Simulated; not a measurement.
# O6Ge2Cr2, PBEsol +U: a self-consistent calculation at fixed positions

Program: an electronic-structure code (development build), plane waves with its own PAW datasets. The cell is a known structure type with other elements put in, at an estimated volume. It was generated, and needn't be a real material.

## Input

Lengths are in Å, energies in eV and positions fractional. Keys for the starting density, mixing and convergence are left out.

```yaml
crystal:
  lattice:
    - [1.55593089, 2.69494699, 0.0]
    - [-1.55593089, 2.69494699, 0.0]
    - [0.0, 0.0, 11.31833784]
  symmetry: { detect: false, time_reversal: true }
  atoms:
    - { symbol: O, position: [0.3333, 0.3334, 0.0861] }
    - { symbol: O, position: [0.6666, 0.6667, 0.5861] }
    - { symbol: O, position: [0.3333, 0.3334, 0.4139] }
    - { symbol: O, position: [0.6667, 0.6667, 0.9139] }
    - { symbol: O, position: [0.0, 0.0, 0.25] }
    - { symbol: O, position: [0.0, 0.0, 0.75] }
    - { symbol: Ge, position: [0.3333, 0.3334, 0.25] }
    - { symbol: Ge, position: [0.6666, 0.6667, 0.75] }
    - { symbol: Cr, position: [0.0, 0.0, 0.0], spin: 3.0 }
    - { symbol: Cr, position: [0.0, 0.0, 0.5], spin: 3.0 }
kpoints:
  mp_grid: { grid: [7, 7, 2], shift: [0.0, 0.0, 0.5] }
magnetization:
  spin_polarized: true
scf:
  occupations: { method: gaussian, width: 0.0972 }
  lower_state_search: standard
hamiltonian:
  pseudopotentials: { kind: paw }
  xc: pbesol
  hubbard:
    projectors: all-electron-ortho-atomic
    sites: [{ species: Cr, l: d, u_eff: 2.35 }]
basis:
  ecutwfc: 420
```

## Result

- Free energy: -18565.9864 eV per cell, -1856.5986 eV per atom (its zero depends on the PAW datasets)
- Energy extrapolated to zero smearing: -18565.9756 eV per cell
- Valence electrons: 92
- k-points at the start of the run: 49
- Spin: collinear
- Total spin moment of the cell: about 0.0 μB

Electrons near each atom are the smooth valence density's integral over a sphere (radii in Å: O 0.95, Ge 1.40, Cr 1.40). The spheres may overlap, only waves up to 11 Å⁻¹ are summed, and the values aren't ionic charges. The spin moments are the program's own, from other spheres that don't overlap.

| Atom | Electrons | Spin moment, μB |
|---|---|---|
| O 1 | 5.79 | 0.05 |
| O 2 | 5.79 | -0.05 |
| O 3 | 5.79 | -0.05 |
| O 4 | 5.79 | 0.05 |
| O 5 | 5.94 | 0.00 |
| O 6 | 5.94 | 0.00 |
| Ge 7 | 15.02 | 0.00 |
| Ge 8 | 15.02 | 0.00 |
| Cr 9 | 13.80 | -2.83 |
| Cr 10 | 13.80 | 2.83 |

Long-wave Fourier components of the smooth valence density, as its integral over the cell times exp(-iG·r), in electrons:

| h k l | d, Å | Re | Im |
|---|---|---|---|
| 0 0 2 | 5.659 | -0.49 | 0.00 |
| 0 0 4 | 2.830 | 35.2 | 0.00 |
| 0 1 0 | 2.695 | 8.45 | 0.01 |
| 1 0 0 | 2.695 | 8.45 | 0.00 |
| 1 1 0 | 2.695 | 8.45 | 0.00 |
| 0 1 1 | 2.622 | -22.6 | 0.01 |
| 0 1 -1 | 2.622 | 22.6 | -0.01 |
| 1 0 1 | 2.622 | -22.6 | 0.00 |
| 1 0 -1 | 2.622 | 22.6 | 0.01 |
| 1 1 1 | 2.622 | 22.6 | 0.00 |
| 1 1 -1 | 2.622 | -22.6 | 0.00 |
| 0 1 2 | 2.433 | 13.3 | 0.00 |
| 0 1 -2 | 2.433 | 13.3 | 0.00 |
| 1 0 2 | 2.433 | 13.3 | 0.00 |

This state isn't known to be the ground state.
